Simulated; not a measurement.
# Ag2Sb2Li4, a composed functional: a self-consistent calculation at fixed positions

Program: an electronic-structure code (development build), plane waves with its own PAW datasets. The cell is strained, with displaced atoms. It was generated, and needn't be a real material.

## Input

Lengths are in Å, energies in eV and positions fractional. Keys for the starting density, mixing and convergence are left out.

```yaml
crystal:
  lattice:
    - [-3.389717, 6.283502, 3.239696]
    - [3.234366, -0.016968, 3.118281]
    - [3.288927, 3.12712, -0.071529]
  atoms:
    - { symbol: Ag, position: [0.370302, 0.102645, 0.818207] }
    - { symbol: Ag, position: [0.87528, 0.637728, 0.747221] }
    - { symbol: Sb, position: [0.98559, 0.978041, 0.006785] }
    - { symbol: Sb, position: [0.520826, 0.48153, 0.998045] }
    - { symbol: Li, position: [0.146001, 0.363685, 0.233158] }
    - { symbol: Li, position: [0.634603, 0.900756, 0.291306] }
    - { symbol: Li, position: [0.248736, 0.775195, 0.524855] }
    - { symbol: Li, position: [0.756926, 0.241664, 0.46651] }
kpoints:
  mp_grid: { grid: [3, 5, 5], shift: [0.0, 0.0, 0.0] }
magnetization:
  spin_polarized: false
scf:
  occupations: { method: fermi_dirac, width: 0.0269 }
  lower_state_search: "off"
hamiltonian:
  pseudopotentials: { kind: paw }
  xc: { exchange: r2scan, correlation: pbe }
basis:
  ecutwfc: 500
```

## Result

- Free energy: -29028.4196 eV per cell, -3628.5525 eV per atom (its zero depends on the PAW datasets)
- Energy extrapolated to zero smearing: -29028.4196 eV per cell
- Valence electrons: 80
- k-points at the start of the run: 38
- Spin: not polarised

Electrons near each atom are the smooth valence density's integral over a sphere (radii in Å: Ag 1.40, Sb 1.40, Li 1.40). The spheres may overlap, only waves up to 11 Å⁻¹ are summed, and the values aren't ionic charges.

| Atom | Electrons |
|---|---|
| Ag 1 | 18.19 |
| Ag 2 | 18.31 |
| Sb 3 | 13.33 |
| Sb 4 | 13.36 |
| Li 5 | 2.74 |
| Li 6 | 2.94 |
| Li 7 | 2.67 |
| Li 8 | 2.73 |

Long-wave Fourier components of the smooth valence density, as the integral over the cell of the density times exp(-iG·r), in electrons:

| h k l | d, Å | Re | Im |
|---|---|---|---|
| 1 0 0 | 7.510 | 0.43 | 2.50 |
| 0 1 1 | 3.893 | -0.24 | -3.83 |
| 1 0 1 | 3.816 | -3.90 | -2.11 |
| 0 1 0 | 3.811 | 2.96 | 2.17 |
| 2 0 0 | 3.755 | 14.9 | 24.2 |
| 0 0 1 | 3.746 | 22.5 | 23.1 |
| 1 -1 0 | 3.665 | 16.1 | -27.6 |
| 1 1 1 | 3.639 | 12.9 | -22.1 |
| 1 -1 -1 | 3.298 | -7.31 | -7.66 |
| 1 1 0 | 3.182 | -7.65 | 1.10 |
| 2 0 1 | 3.139 | -7.02 | 4.50 |
| 1 0 -1 | 3.024 | -3.43 | -3.21 |
| 2 -1 0 | 2.942 | 1.83 | 4.44 |
| 2 1 1 | 2.881 | 1.79 | 5.35 |

This state isn't known to be the ground state.
